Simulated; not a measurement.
# CrRb2F6, r2SCAN: a self-consistent calculation at fixed positions

Program: an electronic-structure code (development build), plane waves with its own PAW datasets. The cell is strained, with displaced atoms. It was generated, and needn't be a real material.

## Input

Lengths are in Å, energies in eV and positions fractional. Keys for the starting density, mixing and convergence are left out.

```yaml
crystal:
  lattice:
    - [0.045447, 4.397638, 4.365441]
    - [4.276049, 0.065161, 4.345727]
    - [4.302756, 4.404632, 0.038453]
  atoms:
    - { symbol: Cr, position: [0.005004, 0.011554, 0.00913] }
    - { symbol: Rb, position: [0.240609, 0.256293, 0.257245] }
    - { symbol: Rb, position: [0.758039, 0.735318, 0.755763] }
    - { symbol: F, position: [0.800848, 0.208236, 0.191278] }
    - { symbol: F, position: [0.219025, 0.794175, 0.186296] }
    - { symbol: F, position: [0.204638, 0.781282, 0.802217] }
    - { symbol: F, position: [0.794091, 0.206983, 0.78473] }
    - { symbol: F, position: [0.198532, 0.193372, 0.806085] }
    - { symbol: F, position: [0.799723, 0.795101, 0.202344] }
kpoints:
  mp_grid: { grid: [4, 4, 4], shift: [0.5, 0.5, 0.0] }
magnetization:
  spin_polarized: false
scf:
  occupations: { method: gaussian, width: 0.1831 }
  lower_state_search: "off"
hamiltonian:
  pseudopotentials: { kind: paw }
  xc: r2scan
basis:
  ecutwfc: 500
```

## Result

- Free energy: -14804.1512 eV per cell, -1644.9057 eV per atom (its zero depends on the PAW datasets)
- Energy extrapolated to zero smearing: -14804.0182 eV per cell
- Valence electrons: 74
- k-points at the start of the run: 32
- Spin: not polarised

Electrons near each atom are the smooth valence density's integral over a sphere (radii in Å: Cr 1.40, Rb 1.40, F 0.96). The spheres may overlap, only waves up to 11 Å⁻¹ are summed, and the values aren't ionic charges.

| Atom | Electrons |
|---|---|
| Cr 1 | 16.95 |
| Rb 2 | 7.45 |
| Rb 3 | 7.44 |
| F 4 | 6.86 |
| F 5 | 6.80 |
| F 6 | 6.74 |
| F 7 | 6.73 |
| F 8 | 6.86 |
| F 9 | 6.75 |

Long-wave Fourier components of the smooth valence density, as the integral over the cell of the density times exp(-iG·r), in electrons:

| h k l | d, Å | Re | Im |
|---|---|---|---|
| 1 1 1 | 5.049 | 22.6 | -1.22 |
| 0 0 1 | 4.990 | 23.9 | -0.21 |
| 1 0 0 | 4.979 | 23.1 | -0.49 |
| 0 1 0 | 4.949 | 21.1 | -0.49 |
| 1 0 1 | 4.368 | 13.5 | -1.29 |
| 1 1 0 | 4.336 | 14.2 | -2.27 |
| 0 1 1 | 4.266 | 13.8 | -0.56 |
| 2 1 1 | 3.098 | 10.2 | -1.84 |
| 1 1 2 | 3.078 | 10.5 | -4.36 |
| 0 1 -1 | 3.057 | 10.7 | 0.91 |
| 1 2 1 | 3.047 | 9.94 | -2.64 |
| 1 0 -1 | 3.035 | 11.0 | -0.80 |
| 1 -1 0 | 3.027 | 9.43 | 0.69 |
| 2 1 2 | 2.649 | 7.21 | -2.69 |

This state isn't known to be the ground state. Spin polarisation was switched off, and a magnetic state may lie much lower.
